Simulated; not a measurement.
# Tm2O2Cl2, PBE: a self-consistent calculation at fixed positions

Program: an electronic-structure code (development build), plane waves with its own PAW datasets. The cell is a known structure type with other elements put in, at an estimated volume. It was generated, and needn't be a real material.

## Input

Lengths are in Å, energies in eV and positions fractional. Keys for the starting density, mixing and convergence are left out.

```yaml
crystal:
  lattice:
    - [3.829042, 0.0, 0.0]
    - [0.0, 3.829042, 0.0]
    - [0.0, 0.0, 6.471994]
  atoms:
    - { symbol: Tm, position: [0.0, 0.5, 0.18] }
    - { symbol: Tm, position: [0.5, 0.0, 0.82] }
    - { symbol: O, position: [0.0, 0.0, 0.0] }
    - { symbol: O, position: [0.5, 0.5, 0.0] }
    - { symbol: Cl, position: [0.0, 0.5, 0.64] }
    - { symbol: Cl, position: [0.5, 0.0, 0.36] }
kpoints:
  mp_grid: { grid: [5, 5, 3], shift: [0.5, 0.5, 0.5] }
magnetization:
  spin_polarized: false
scf:
  occupations: { method: fermi_dirac }
  lower_state_search: "off"
hamiltonian:
  pseudopotentials: { kind: paw }
  xc: pbe
basis:
  ecutwfc: 420
```

## Result

- Free energy: -29126.9300 eV per cell, -4854.4883 eV per atom (its zero depends on the PAW datasets)
- Energy extrapolated to zero smearing: -29126.5142 eV per cell
- Valence electrons: 72
- k-points at the start of the run: 12
- Spin: not polarised

Electrons near each atom are the smooth valence density's integral over a sphere (radii in Å: Tm 1.40, O 0.95, Cl 1.28). The spheres may overlap, only waves up to 11 Å⁻¹ are summed, and the values aren't ionic charges.

| Atom | Electrons |
|---|---|
| Tm 1 | 20.93 |
| Tm 2 | 20.93 |
| O 3 | 5.71 |
| O 4 | 5.71 |
| Cl 5 | 6.29 |
| Cl 6 | 6.29 |

Long-wave Fourier components of the smooth valence density, as its integral over the cell times exp(-iG·r), in electrons:

| h k l | d, Å | Re | Im |
|---|---|---|---|
| 0 0 1 | 6.472 | 21.3 | 0.00 |
| 0 1 1 | 3.296 | 0.00 | 23.7 |
| 0 1 -1 | 3.296 | 0.00 | -23.7 |
| 1 0 1 | 3.296 | 0.00 | -23.7 |
| 1 0 -1 | 3.296 | 0.00 | 23.7 |
| 0 0 2 | 3.236 | -12.8 | 0.00 |
| 1 1 0 | 2.708 | -27.1 | 0.00 |
| 1 -1 0 | 2.708 | -27.1 | 0.00 |
| 1 1 1 | 2.498 | -0.68 | 0.00 |
| 1 1 -1 | 2.498 | -0.68 | 0.00 |
| 1 -1 1 | 2.498 | -0.68 | 0.00 |
| 1 -1 -1 | 2.498 | -0.68 | 0.00 |
| 0 1 2 | 2.472 | 0.00 | 26.3 |
| 0 1 -2 | 2.472 | 0.00 | -26.3 |

This state isn't known to be the ground state.
